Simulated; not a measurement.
# Au3Cd, PBE: a self-consistent calculation at fixed positions

Program: an electronic-structure code (development build), plane waves with its own PAW datasets. The cell is disordered. It was generated, and needn't be a real material.

## Input

Lengths are in Å, energies in eV and positions fractional. Keys for the starting density, mixing and convergence are left out.

```yaml
crystal:
  lattice:
    - [3.842182, -0.579052, 0.209481]
    - [0.021405, 4.289429, 0.707357]
    - [0.470991, 0.323647, 4.43748]
  atoms:
    - { symbol: Au, position: [0.728175, 0.530797, 0.208508] }
    - { symbol: Au, position: [0.603761, 0.062492, 0.852366] }
    - { symbol: Cd, position: [0.243646, 0.547398, 0.733215] }
    - { symbol: Au, position: [0.136795, 0.111847, 0.397705] }
kpoints:
  mp_grid: { grid: [5, 4, 4], shift: [0.0, 0.0, 0.5] }
magnetization:
  spin_polarized: false
scf:
  occupations: { method: fermi_dirac }
  lower_state_search: "off"
hamiltonian:
  pseudopotentials: { kind: paw }
  xc: pbe
basis:
  ecutwfc: 420
```

## Result

- Free energy: -47701.9185 eV per cell, -11925.4796 eV per atom (its zero depends on the PAW datasets)
- Energy extrapolated to zero smearing: -47701.9055 eV per cell
- Valence electrons: 77
- k-points at the start of the run: 40
- Spin: not polarised

Electrons near each atom are the smooth valence density's integral over a sphere (radii in Å: Au 1.40, Cd 1.40). The spheres may overlap, only waves up to 11 Å⁻¹ are summed, and the values aren't ionic charges.

| Atom | Electrons |
|---|---|
| Au 1 | 17.99 |
| Au 2 | 17.98 |
| Cd 3 | 18.97 |
| Au 4 | 18.00 |

Long-wave Fourier components of the smooth valence density, as its integral over the cell times exp(-iG·r), in electrons:

| h k l | d, Å | Re | Im |
|---|---|---|---|
| 0 0 1 | 4.276 | -0.85 | 4.74 |
| 0 1 0 | 4.163 | -4.95 | -7.51 |
| 1 0 0 | 3.791 | -3.26 | -3.67 |
| 0 1 1 | 3.462 | -5.49 | 6.17 |
| 1 0 1 | 3.138 | 1.35 | 6.03 |
| 1 -1 0 | 3.082 | -0.39 | 2.78 |
| 0 1 -1 | 2.660 | 0.49 | 2.02 |
| 1 0 -1 | 2.608 | -22.8 | 22.4 |
| 1 1 0 | 2.587 | -2.49 | 0.18 |
| 1 1 1 | 2.562 | -37.4 | 8.86 |
| 1 -1 -1 | 2.551 | 10.8 | 19.7 |
| 1 -1 1 | 2.453 | -34.0 | -20.5 |
| 0 1 2 | 2.139 | 24.8 | 13.8 |
| 0 0 2 | 2.138 | -16.6 | 9.04 |

This state isn't known to be the ground state.
